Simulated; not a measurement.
# TeAg4In8, PBE: a self-consistent calculation at fixed positions

Program: an electronic-structure code (development build), plane waves with its own PAW datasets. The cell is disordered. It was generated, and needn't be a real material.

## Input

Lengths are in Å, energies in eV and positions fractional. Keys for the starting density, mixing and convergence are left out.

```yaml
crystal:
  lattice:
    - [7.112216, 0.180765, -0.295203]
    - [0.198162, 6.008831, -0.137334]
    - [-0.162251, -1.090403, 6.773209]
  atoms:
    - { symbol: Te, position: [0.726982, 0.131651, 0.147177] }
    - { symbol: Ag, position: [0.950681, 0.979851, 0.540127] }
    - { symbol: Ag, position: [0.347073, 0.025311, 0.045748] }
    - { symbol: Ag, position: [0.244318, 0.287439, 0.683435] }
    - { symbol: Ag, position: [0.075521, 0.749466, 0.164721] }
    - { symbol: In, position: [0.568441, 0.84106, 0.358143] }
    - { symbol: In, position: [0.615547, 0.110895, 0.742986] }
    - { symbol: In, position: [0.927661, 0.360082, 0.916575] }
    - { symbol: In, position: [0.289954, 0.751121, 0.661906] }
    - { symbol: In, position: [0.080859, 0.293168, 0.294412] }
    - { symbol: In, position: [0.52644, 0.547131, 0.983486] }
    - { symbol: In, position: [0.466974, 0.401091, 0.389219] }
    - { symbol: In, position: [0.741611, 0.649673, 0.677399] }
kpoints:
  mp_grid: { grid: [3, 3, 3], shift: [0.5, 0.5, 0.5] }
magnetization:
  spin_polarized: false
scf:
  occupations: { method: fermi_dirac }
  lower_state_search: "off"
hamiltonian:
  pseudopotentials: { kind: paw }
  xc: pbe
basis:
  ecutwfc: 420
```

## Result

- Free energy: -82120.3631 eV per cell, -6316.9510 eV per atom (its zero depends on the PAW datasets)
- Energy extrapolated to zero smearing: -82120.2758 eV per cell
- Valence electrons: 196
- k-points at the start of the run: 14
- Spin: not polarised

Electrons near each atom are the smooth valence density's integral over a sphere (radii in Å: Te 1.40, Ag 1.40, In 1.40). The spheres may overlap, only waves up to 11 Å⁻¹ are summed, and the values aren't ionic charges.

| Atom | Electrons |
|---|---|
| Te 1 | 14.30 |
| Ag 2 | 18.08 |
| Ag 3 | 18.11 |
| Ag 4 | 18.12 |
| Ag 5 | 17.96 |
| In 6 | 11.64 |
| In 7 | 11.68 |
| In 8 | 11.62 |
| In 9 | 11.50 |
| In 10 | 11.54 |
| In 11 | 11.56 |
| In 12 | 11.62 |
| In 13 | 11.59 |

Long-wave Fourier components of the smooth valence density, as its integral over the cell times exp(-iG·r), in electrons:

| h k l | d, Å | Re | Im |
|---|---|---|---|
| 1 0 0 | 7.096 | -4.00 | -8.62 |
| 0 0 1 | 6.736 | 0.75 | 0.19 |
| 0 1 0 | 5.906 | 17.2 | -10.2 |
| 1 0 -1 | 5.035 | -7.36 | 4.93 |
| 0 1 -1 | 4.896 | -9.91 | 2.68 |
| 1 0 1 | 4.748 | -6.10 | -6.28 |
| 1 1 0 | 4.650 | 1.20 | 3.81 |
| 1 -1 0 | 4.437 | 5.89 | 3.94 |
| 1 1 -1 | 4.194 | -11.1 | -3.60 |
| 0 1 1 | 4.093 | 4.08 | -13.7 |
| 1 -1 1 | 3.883 | -38.3 | -7.32 |
| 1 -1 -1 | 3.550 | -35.0 | -30.6 |
| 2 0 0 | 3.548 | 6.89 | -5.86 |
| 1 1 1 | 3.541 | 5.39 | -23.4 |

This state isn't known to be the ground state.
